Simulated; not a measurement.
# Si2ThOs2, a composed functional: a self-consistent calculation at fixed positions

Program: an electronic-structure code (development build), plane waves with its own PAW datasets. The cell is strained, with displaced atoms. It was generated, and needn't be a real material.

## Input

Lengths are in Å, energies in eV and positions fractional. Keys for the starting density, mixing and convergence are left out.

```yaml
crystal:
  lattice:
    - [0.010249, 4.297195, -0.019826]
    - [4.228039, 0.010249, -0.018434]
    - [2.140725, 2.176933, -4.953482]
  atoms:
    - { symbol: Si, position: [0.381201, 0.352426, 0.246813] }
    - { symbol: Si, position: [0.620372, 0.61768, 0.743002] }
    - { symbol: Th, position: [0.997879, 0.980379, 0.010032] }
    - { symbol: Os, position: [0.757551, 0.263577, 0.507636] }
    - { symbol: Os, position: [0.25631, 0.737639, 0.505066] }
kpoints:
  mp_grid: { grid: [3, 3, 2], shift: [0, 0, 0] }
magnetization:
  spin_polarized: false
scf:
  occupations: { method: fermi_dirac }
hamiltonian:
  pseudopotentials: { kind: paw }
  xc: { preset: r2scan0, exx: 0.243 }
basis:
  ecutwfc: 500
```

## Result

The hybrid ran on the mesh above. Its free energy and density were then corrected to a 5×5×4 mesh, by adding the change that an r2SCAN run showed between the two meshes.

- Free energy: -37310.7941 eV per cell, -7462.1588 eV per atom (its zero depends on the PAW datasets)
- Valence electrons: 52
- k-points at the start of the run: 10
- Spin: not polarised

Electrons near each atom are the smooth valence density's integral over a sphere (radii in Å: Si 1.40, Th 1.40, Os 1.40). The spheres may overlap, only waves up to 11 Å⁻¹ are summed, and the values aren't ionic charges.

| Atom | Electrons |
|---|---|
| Si 1 | 3.84 |
| Si 2 | 4.02 |
| Th 3 | 8.42 |
| Os 4 | 15.09 |
| Os 5 | 15.08 |

Long-wave Fourier components of the smooth valence density, as its integral over the cell times exp(-iG·r), in electrons:

| h k l | d, Å | Re | Im |
|---|---|---|---|
| 0 0 1 | 4.934 | -18.3 | 0.56 |
| 1 0 1 | 3.953 | 3.06 | -0.34 |
| 1 0 0 | 3.926 | 3.18 | 0.09 |
| 0 1 1 | 3.898 | 5.13 | -0.08 |
| 0 1 0 | 3.874 | 1.38 | 0.49 |
| 1 1 1 | 3.021 | -12.4 | 2.22 |
| 1 -1 0 | 3.007 | -12.4 | 0.08 |
| 1 0 2 | 2.624 | 4.00 | -0.28 |
| 0 1 2 | 2.607 | 2.03 | 0.26 |
| 1 0 -1 | 2.600 | 3.58 | 0.17 |
| 1 1 2 | 2.591 | 17.7 | -1.95 |
| 0 1 -1 | 2.585 | 4.59 | 0.58 |
| 1 -1 1 | 2.568 | 17.4 | -1.61 |
| 1 -1 -1 | 2.567 | 17.6 | -0.12 |

This state isn't known to be the ground state.
